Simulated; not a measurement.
# K4Sb4Na2I2, a composed functional: a self-consistent calculation at fixed positions

Program: an electronic-structure code (development build), plane waves with its own PAW datasets. The cell is a known structure type with other elements put in, then strained and with its atoms displaced. It was generated, and needn't be a real material.

## Input

Lengths are in Å, energies in eV and positions fractional. Keys for the starting density, mixing and convergence are left out.

```yaml
crystal:
  lattice:
    - [0.029719, 0.036599, 7.198124]
    - [7.06556, 0.099884, 0.029816]
    - [3.62981, 7.89375, -3.543022]
  atoms:
    - { symbol: K, position: [0.847515, 0.409155, 0.657381] }
    - { symbol: K, position: [0.179135, 0.562429, 0.363039] }
    - { symbol: K, position: [0.659199, 0.070408, 0.334815] }
    - { symbol: K, position: [0.308688, 0.949685, 0.627948] }
    - { symbol: Sb, position: [0.589919, 0.6315, 0.192502] }
    - { symbol: Sb, position: [0.402302, 0.39586, 0.795504] }
    - { symbol: Sb, position: [0.89108, 0.824499, 0.797998] }
    - { symbol: Sb, position: [0.0989, 0.151509, 0.200777] }
    - { symbol: Na, position: [0.264799, 0.992189, 0.993674] }
    - { symbol: Na, position: [0.765289, 0.989734, 0.006652] }
    - { symbol: I, position: [0.757385, 0.49776, 0.013518] }
    - { symbol: I, position: [0.253391, 0.475575, 0.01546] }
kpoints:
  mp_grid: { grid: [3, 3, 3], shift: [0.0, 0.5, 0.5] }
magnetization:
  spin_polarized: false
scf:
  occupations: { method: fermi_dirac }
  lower_state_search: "off"
hamiltonian:
  pseudopotentials: { kind: paw }
  xc: { exchange: { rpbe: 0.25, pbe: 0.75 }, correlation: pbesol }
basis:
  ecutwfc: 420
```

## Result

- Free energy: -50181.6673 eV per cell, -4181.8056 eV per atom (its zero depends on the PAW datasets)
- Energy extrapolated to zero smearing: -50181.5400 eV per cell
- Valence electrons: 148
- k-points at the start of the run: 14
- Spin: not polarised

Electrons near each atom are the smooth valence density's integral over a sphere (radii in Å: K 1.40, Sb 1.40, Na 1.40, I 1.40). The spheres may overlap, only waves up to 11 Å⁻¹ are summed, and the values aren't ionic charges.

| Atom | Electrons |
|---|---|
| K 1 | 7.84 |
| K 2 | 7.84 |
| K 3 | 7.85 |
| K 4 | 7.84 |
| Sb 5 | 13.19 |
| Sb 6 | 13.16 |
| Sb 7 | 13.14 |
| Sb 8 | 13.19 |
| Na 9 | 8.36 |
| Na 10 | 8.36 |
| I 11 | 15.16 |
| I 12 | 15.17 |

Long-wave Fourier components of the smooth valence density, as its integral over the cell times exp(-iG·r), in electrons:

| h k l | d, Å | Re | Im |
|---|---|---|---|
| 0 0 1 | 7.859 | 45.5 | -2.96 |
| 1 0 0 | 6.569 | 0.20 | -1.23 |
| 1 0 -1 | 6.519 | -0.14 | 0.95 |
| 0 1 1 | 6.512 | -19.3 | -1.14 |
| 0 1 0 | 6.376 | -18.2 | -0.92 |
| 1 1 0 | 5.062 | -1.11 | -0.76 |
| 1 -1 -1 | 5.021 | 3.64 | 0.24 |
| 1 1 1 | 4.310 | -21.4 | -0.86 |
| 0 1 2 | 4.266 | -9.49 | 1.74 |
| 1 0 1 | 4.257 | -1.24 | 4.61 |
| 1 -1 -2 | 4.256 | -21.5 | -0.53 |
| 1 0 -2 | 4.216 | 0.05 | -2.57 |
| 1 -1 0 | 4.206 | 24.4 | 1.62 |
| 1 1 -1 | 4.204 | 20.7 | -0.26 |

This state isn't known to be the ground state.
